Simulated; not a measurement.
# Cs2InAgCl6, r2SCAN: a self-consistent calculation at fixed positions

Program: an electronic-structure code (development build), plane waves with its own PAW datasets. The cell matches entry 1546186 of the Crystallography Open Database, at 1.023 times its volume per atom.

## Input

Lengths are in Å, energies in eV and positions fractional. Keys for the starting density, mixing and convergence are left out.

```yaml
crystal:
  lattice:
    - [0.0, 5.274899, 5.274899]
    - [5.274899, 0.0, 5.274899]
    - [5.274899, 5.274899, 0.0]
  atoms:
    - { symbol: Cs, position: [0.25, 0.25, 0.25] }
    - { symbol: Cs, position: [0.75, 0.75, 0.75] }
    - { symbol: In, position: [0.0, 0.0, 0.0] }
    - { symbol: Ag, position: [0.5, 0.5, 0.5] }
    - { symbol: Cl, position: [0.76021, 0.23979, 0.23979] }
    - { symbol: Cl, position: [0.23979, 0.76021, 0.23979] }
    - { symbol: Cl, position: [0.23979, 0.76021, 0.76021] }
    - { symbol: Cl, position: [0.76021, 0.23979, 0.76021] }
    - { symbol: Cl, position: [0.23979, 0.23979, 0.76021] }
    - { symbol: Cl, position: [0.76021, 0.76021, 0.23979] }
kpoints:
  mp_grid: { grid: [3, 3, 3], shift: [0.0, 0.0, 0.0] }
magnetization:
  spin_polarized: false
scf:
  occupations: { method: fermi_dirac, width: 0.0137 }
  lower_state_search: "off"
hamiltonian:
  pseudopotentials: { kind: paw }
  xc: r2scan
basis:
  ecutwfc: 500
```

## Result

- Free energy: -31105.5672 eV per cell, -3110.5567 eV per atom (its zero depends on the PAW datasets)
- Energy extrapolated to zero smearing: -31105.5672 eV per cell
- Valence electrons: 92
- k-points at the start of the run: 4
- Spin: not polarised

Electrons near each atom are the smooth valence density's integral over a sphere (radii in Å: Cs 1.40, In 1.40, Ag 1.40, Cl 1.28). The spheres may overlap, only waves up to 11 Å⁻¹ are summed, and the values aren't ionic charges.

| Atom | Electrons |
|---|---|
| Cs 1 | 6.67 |
| Cs 2 | 6.67 |
| In 3 | 11.33 |
| Ag 4 | 17.83 |
| Cl 5 | 6.24 |
| Cl 6 | 6.24 |
| Cl 7 | 6.24 |
| Cl 8 | 6.24 |
| Cl 9 | 6.24 |
| Cl 10 | 6.24 |

Long-wave Fourier components of the smooth valence density, as its integral over the cell times exp(-iG·r), in electrons:

| h k l | d, Å | Re | Im |
|---|---|---|---|
| 0 1 0 | 6.091 | -3.72 | 0.00 |
| 1 0 0 | 6.091 | -3.72 | 0.00 |
| 1 1 1 | 6.091 | -3.72 | 0.00 |
| 0 0 1 | 6.091 | -3.72 | 0.00 |
| 0 1 1 | 5.275 | 26.1 | 0.00 |
| 1 0 1 | 5.275 | 26.1 | 0.00 |
| 1 1 0 | 5.275 | 26.1 | 0.00 |
| 1 2 1 | 3.730 | 22.6 | 0.00 |
| 1 -1 0 | 3.730 | 22.6 | 0.00 |
| 2 1 1 | 3.730 | 22.6 | 0.00 |
| 0 1 -1 | 3.730 | 22.6 | 0.00 |
| 1 0 -1 | 3.730 | 22.6 | 0.00 |
| 1 1 2 | 3.730 | 22.6 | 0.00 |
| 0 2 1 | 3.181 | -5.85 | 0.00 |

This state isn't known to be the ground state.
